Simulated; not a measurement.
# PdCe2In8, a composed functional: a self-consistent calculation at fixed positions

Program: an electronic-structure code (development build), plane waves with its own PAW datasets. The cell is a known structure type with other elements put in, then strained and with its atoms displaced. It was generated, and needn't be a real material.

## Input

Lengths are in Å, energies in eV and positions fractional. Keys for the starting density, mixing and convergence are left out.

```yaml
crystal:
  lattice:
    - [4.690238, -0.032327, 0.096121]
    - [-0.032327, 4.597788, 0.014046]
    - [0.252237, 0.036858, 12.244425]
  atoms:
    - { symbol: Pd, position: [0.984587, 0.020999, 0.012282] }
    - { symbol: Ce, position: [0.975318, 0.965904, 0.303824] }
    - { symbol: Ce, position: [0.010375, 0.983579, 0.680171] }
    - { symbol: In, position: [0.513239, 0.995365, 0.505365] }
    - { symbol: In, position: [0.00824, 0.464094, 0.492613] }
    - { symbol: In, position: [0.492964, 0.00802, 0.109204] }
    - { symbol: In, position: [0.051329, 0.48212, 0.127354] }
    - { symbol: In, position: [0.488235, 0.9923, 0.864105] }
    - { symbol: In, position: [0.96918, 0.52501, 0.876023] }
    - { symbol: In, position: [0.457277, 0.487466, 0.303863] }
    - { symbol: In, position: [0.535082, 0.510626, 0.698544] }
kpoints:
  mp_grid: { grid: [4, 4, 2], shift: [0.5, 0.5, 0.0] }
magnetization:
  spin_polarized: false
scf:
  occupations: { method: gaussian, width: 0.2216 }
  lower_state_search: standard
hamiltonian:
  pseudopotentials: { kind: paw }
  xc: { exchange: r2scan, correlation: pbesol }
basis:
  ecutwfc: 500
```

## Result

- Free energy: -65164.6362 eV per cell, -5924.0578 eV per atom (its zero depends on the PAW datasets)
- Energy extrapolated to zero smearing: -65164.4932 eV per cell
- Valence electrons: 146
- k-points at the start of the run: 16
- Spin: not polarised

Electrons near each atom are the smooth valence density's integral over a sphere (radii in Å: Pd 1.40, Ce 1.40, In 1.40). The spheres may overlap, only waves up to 11 Å⁻¹ are summed, and the values aren't ionic charges.

| Atom | Electrons |
|---|---|
| Pd 1 | 17.48 |
| Ce 2 | 9.37 |
| Ce 3 | 9.40 |
| In 4 | 11.49 |
| In 5 | 11.50 |
| In 6 | 11.56 |
| In 7 | 11.59 |
| In 8 | 11.49 |
| In 9 | 11.48 |
| In 10 | 11.52 |
| In 11 | 11.53 |

Long-wave Fourier components of the smooth valence density, as its integral over the cell times exp(-iG·r), in electrons:

| h k l | d, Å | Re | Im |
|---|---|---|---|
| 0 0 1 | 12.236 | 11.3 | -0.57 |
| 0 0 2 | 6.118 | 7.89 | -3.17 |
| 1 0 0 | 4.687 | 10.2 | -0.44 |
| 0 1 0 | 4.597 | 10.3 | -1.15 |
| 1 0 1 | 4.438 | 8.27 | -3.89 |
| 1 0 -1 | 4.318 | 20.5 | 2.81 |
| 0 1 1 | 4.313 | 12.0 | 0.25 |
| 0 1 -1 | 4.295 | 18.6 | -1.36 |
| 0 0 3 | 4.079 | -2.44 | -4.78 |
| 1 0 2 | 3.797 | 15.5 | -0.03 |
| 0 1 2 | 3.687 | 16.8 | -9.43 |
| 0 1 -2 | 3.664 | 22.4 | -0.48 |
| 1 0 -2 | 3.649 | 19.7 | 2.98 |
| 1 -1 0 | 3.305 | -8.84 | 4.75 |

This state isn't known to be the ground state.
